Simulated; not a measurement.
# Te6Br2Sn2Se, LDA: a self-consistent calculation at fixed positions

Program: an electronic-structure code (development build), plane waves with its own PAW datasets. The cell is a crystal's, with a point defect. It was generated, and needn't be a real material.

## Input

Lengths are in Å, energies in eV and positions fractional. Keys for the starting density, mixing and convergence are left out.

```yaml
crystal:
  lattice:
    - [7.509994, 0.016435, -0.039757]
    - [-3.740764, 6.471866, 0.203679]
    - [-3.790043, 2.36422, 7.579128]
  atoms:
    - { symbol: Te, position: [0.938563, 0.733968, 0.75566] }
    - { symbol: Te, position: [0.285032, 0.455413, 0.735328] }
    - { symbol: Te, position: [0.517362, 0.062257, 0.757795] }
    - { symbol: Te, position: [0.089941, 0.295766, 0.235803] }
    - { symbol: Te, position: [0.713564, 0.540592, 0.256952] }
    - { symbol: Te, position: [0.478945, 0.91631, 0.24855] }
    - { symbol: Br, position: [0.357654, 0.68541, 0.993909] }
    - { symbol: Br, position: [0.688689, 0.31827, 0.007824] }
    - { symbol: Sn, position: [0.057017, 0.976798, 0.164204] }
    - { symbol: Sn, position: [0.938038, 0.071774, 0.816129] }
    - { symbol: Se, position: [0.408575, 0.326603, 0.078579] }
kpoints:
  mp_grid: { grid: [3, 3, 3], shift: [0.0, 0.5, 0.5] }
magnetization:
  spin_polarized: false
scf:
  occupations: { method: fermi_dirac }
hamiltonian:
  pseudopotentials: { kind: paw }
  xc: lda
basis:
  ecutwfc: 420
```

## Result

- Free energy: -63485.9226 eV per cell, -5771.4475 eV per atom (its zero depends on the PAW datasets)
- Energy extrapolated to zero smearing: -63485.7585 eV per cell
- Valence electrons: 154
- k-points at the start of the run: 14
- Spin: not polarised

Electrons near each atom are the smooth valence density's integral over a sphere (radii in Å: Te 1.40, Br 1.40, Sn 1.40, Se 1.40). The spheres may overlap, only waves up to 11 Å⁻¹ are summed, and the values aren't ionic charges.

| Atom | Electrons |
|---|---|
| Te 1 | 13.99 |
| Te 2 | 14.10 |
| Te 3 | 14.00 |
| Te 4 | 14.09 |
| Te 5 | 14.13 |
| Te 6 | 13.96 |
| Br 7 | 6.13 |
| Br 8 | 6.12 |
| Sn 9 | 12.39 |
| Sn 10 | 12.31 |
| Se 11 | 15.31 |

Long-wave Fourier components of the smooth valence density, as its integral over the cell times exp(-iG·r), in electrons:

| h k l | d, Å | Re | Im |
|---|---|---|---|
| 0 0 1 | 7.489 | 37.1 | -6.37 |
| 1 -1 -1 | 6.292 | 17.5 | 2.96 |
| 1 0 0 | 6.284 | -4.45 | -9.20 |
| 0 1 0 | 6.128 | 4.23 | -14.2 |
| 0 1 1 | 5.751 | -5.39 | -6.64 |
| 1 0 -1 | 5.586 | -4.60 | -13.3 |
| 1 -1 0 | 5.525 | 18.7 | -1.78 |
| 1 -1 -2 | 4.326 | 6.75 | 7.43 |
| 1 0 1 | 4.293 | -4.18 | 1.08 |
| 0 1 -1 | 4.128 | 8.71 | -17.0 |
| 0 1 2 | 3.793 | -19.1 | -0.34 |
| 2 -1 -1 | 3.755 | -9.13 | -4.20 |
| 1 1 0 | 3.749 | -7.60 | 9.32 |
| 0 0 2 | 3.744 | -62.3 | -13.0 |

This state isn't known to be the ground state.
